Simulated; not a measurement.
# Si2Zr4, revPBE: a self-consistent calculation at fixed positions

Program: an electronic-structure code (development build), plane waves with its own PAW datasets. The cell is disordered. It was generated, and needn't be a real material.

## Input

Lengths are in Å, energies in eV and positions fractional. Keys for the starting density, mixing and convergence are left out.

```yaml
crystal:
  lattice:
    - [4.892329, -1.644718, -0.950069]
    - [-0.590988, 5.34296, 0.131372]
    - [-0.284112, 0.011667, 4.934071]
  atoms:
    - { symbol: Si, position: [0.938394, 0.367835, 0.545401] }
    - { symbol: Si, position: [0.107644, 0.06522, 0.728321] }
    - { symbol: Zr, position: [0.608929, 0.366048, 0.059781] }
    - { symbol: Zr, position: [0.566739, 0.711106, 0.581734] }
    - { symbol: Zr, position: [0.230397, 0.689332, 0.999412] }
    - { symbol: Zr, position: [0.923067, 0.007516, 0.18454] }
kpoints:
  mp_grid: { grid: [4, 4, 4], shift: [0.0, 0.5, 0.0] }
magnetization:
  spin_polarized: false
scf:
  occupations: { method: gaussian, width: 0.0419 }
  lower_state_search: "off"
hamiltonian:
  pseudopotentials: { kind: paw }
  xc: revpbe
basis:
  ecutwfc: 420
```

## Result

- Free energy: -18030.3540 eV per cell, -3005.0590 eV per atom (its zero depends on the PAW datasets)
- Energy extrapolated to zero smearing: -18030.3520 eV per cell
- Valence electrons: 56
- k-points at the start of the run: 32
- Spin: not polarised

Electrons near each atom are the smooth valence density's integral over a sphere (radii in Å: Si 1.40, Zr 1.40). The spheres may overlap, only waves up to 11 Å⁻¹ are summed, and the values aren't ionic charges.

| Atom | Electrons |
|---|---|
| Si 1 | 3.60 |
| Si 2 | 3.86 |
| Zr 3 | 10.19 |
| Zr 4 | 10.12 |
| Zr 5 | 10.22 |
| Zr 6 | 10.25 |

Long-wave Fourier components of the smooth valence density, as its integral over the cell times exp(-iG·r), in electrons:

| h k l | d, Å | Re | Im |
|---|---|---|---|
| 0 1 0 | 4.871 | -1.86 | 7.04 |
| 0 0 1 | 4.791 | 10.3 | -3.83 |
| 1 0 0 | 4.623 | -1.78 | 3.90 |
| 1 -1 0 | 4.411 | 4.90 | 5.00 |
| 1 0 -1 | 3.825 | -2.29 | 0.52 |
| 1 -1 -1 | 3.551 | -4.90 | -6.32 |
| 0 1 -1 | 3.549 | 2.85 | 1.29 |
| 0 1 1 | 3.296 | -6.25 | -7.14 |
| 1 -1 1 | 3.006 | -7.25 | -9.47 |
| 1 0 1 | 2.983 | 5.52 | -8.25 |
| 1 1 0 | 2.812 | 14.2 | -1.21 |
| 1 -2 0 | 2.670 | 15.1 | 5.64 |
| 1 1 -1 | 2.657 | 6.45 | 15.3 |
| 2 -1 0 | 2.546 | 1.54 | 9.94 |

This state isn't known to be the ground state.
